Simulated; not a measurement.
# Mo4Ge2Zn2, PBE: a self-consistent calculation at fixed positions

Program: an electronic-structure code (development build), plane waves with its own PAW datasets. The cell is a known structure type with other elements put in, then strained and with its atoms displaced. It was generated, and needn't be a real material.

## Input

Lengths are in Å, energies in eV and positions fractional. Keys for the starting density, mixing and convergence are left out.

```yaml
crystal:
  lattice:
    - [-0.010838, 5.493122, -0.00233]
    - [5.496434, -0.010838, -0.004657]
    - [2.747377, 2.743433, -5.445085]
  atoms:
    - { symbol: Mo, position: [0.362482, 0.381623, 0.760157] }
    - { symbol: Mo, position: [0.608571, 0.123085, 0.259154] }
    - { symbol: Mo, position: [0.861162, 0.84791, 0.756068] }
    - { symbol: Mo, position: [0.146983, 0.622328, 0.247601] }
    - { symbol: Ge, position: [0.494567, 0.506989, 0.997861] }
    - { symbol: Ge, position: [0.250557, 0.755884, 0.503469] }
    - { symbol: Zn, position: [0.99978, 0.995434, 0.000205] }
    - { symbol: Zn, position: [0.736751, 0.246279, 0.506949] }
kpoints:
  mp_grid: { grid: [4, 4, 4], shift: [0.0, 0.0, 0.5] }
magnetization:
  spin_polarized: false
scf:
  occupations: { method: fermi_dirac }
  lower_state_search: "off"
hamiltonian:
  pseudopotentials: { kind: paw }
  xc: pbe
basis:
  ecutwfc: 420
```

## Result

- Free energy: -35037.7581 eV per cell, -4379.7198 eV per atom (its zero depends on the PAW datasets)
- Energy extrapolated to zero smearing: -35037.5539 eV per cell
- Valence electrons: 108
- k-points at the start of the run: 32
- Spin: not polarised

Electrons near each atom are the smooth valence density's integral over a sphere (radii in Å: Mo 1.40, Ge 1.40, Zn 1.40). The spheres may overlap, only waves up to 11 Å⁻¹ are summed, and the values aren't ionic charges.

| Atom | Electrons |
|---|---|
| Mo 1 | 12.69 |
| Mo 2 | 12.67 |
| Mo 3 | 12.74 |
| Mo 4 | 12.68 |
| Ge 5 | 13.95 |
| Ge 6 | 13.80 |
| Zn 7 | 11.78 |
| Zn 8 | 11.79 |

Long-wave Fourier components of the smooth valence density, as its integral over the cell times exp(-iG·r), in electrons:

| h k l | d, Å | Re | Im |
|---|---|---|---|
| 0 0 1 | 5.442 | 0.70 | 0.88 |
| 0 1 1 | 4.910 | -4.58 | -2.25 |
| 1 0 1 | 4.905 | -2.45 | 2.18 |
| 0 1 0 | 4.903 | -2.75 | 3.98 |
| 1 0 0 | 4.902 | -4.53 | -3.87 |
| 1 -1 0 | 3.893 | 0.05 | 0.62 |
| 1 1 1 | 3.878 | 0.19 | -1.90 |
| 1 -1 -1 | 3.167 | 38.1 | -30.1 |
| 1 -1 1 | 3.165 | 38.6 | 33.1 |
| 1 1 2 | 3.161 | 37.2 | -32.3 |
| 1 1 0 | 3.155 | 34.8 | 32.4 |
| 0 1 2 | 3.030 | 1.18 | 1.00 |
| 1 0 2 | 3.028 | -0.88 | -1.77 |
| 1 0 -1 | 3.026 | 1.25 | -0.64 |

This state isn't known to be the ground state.
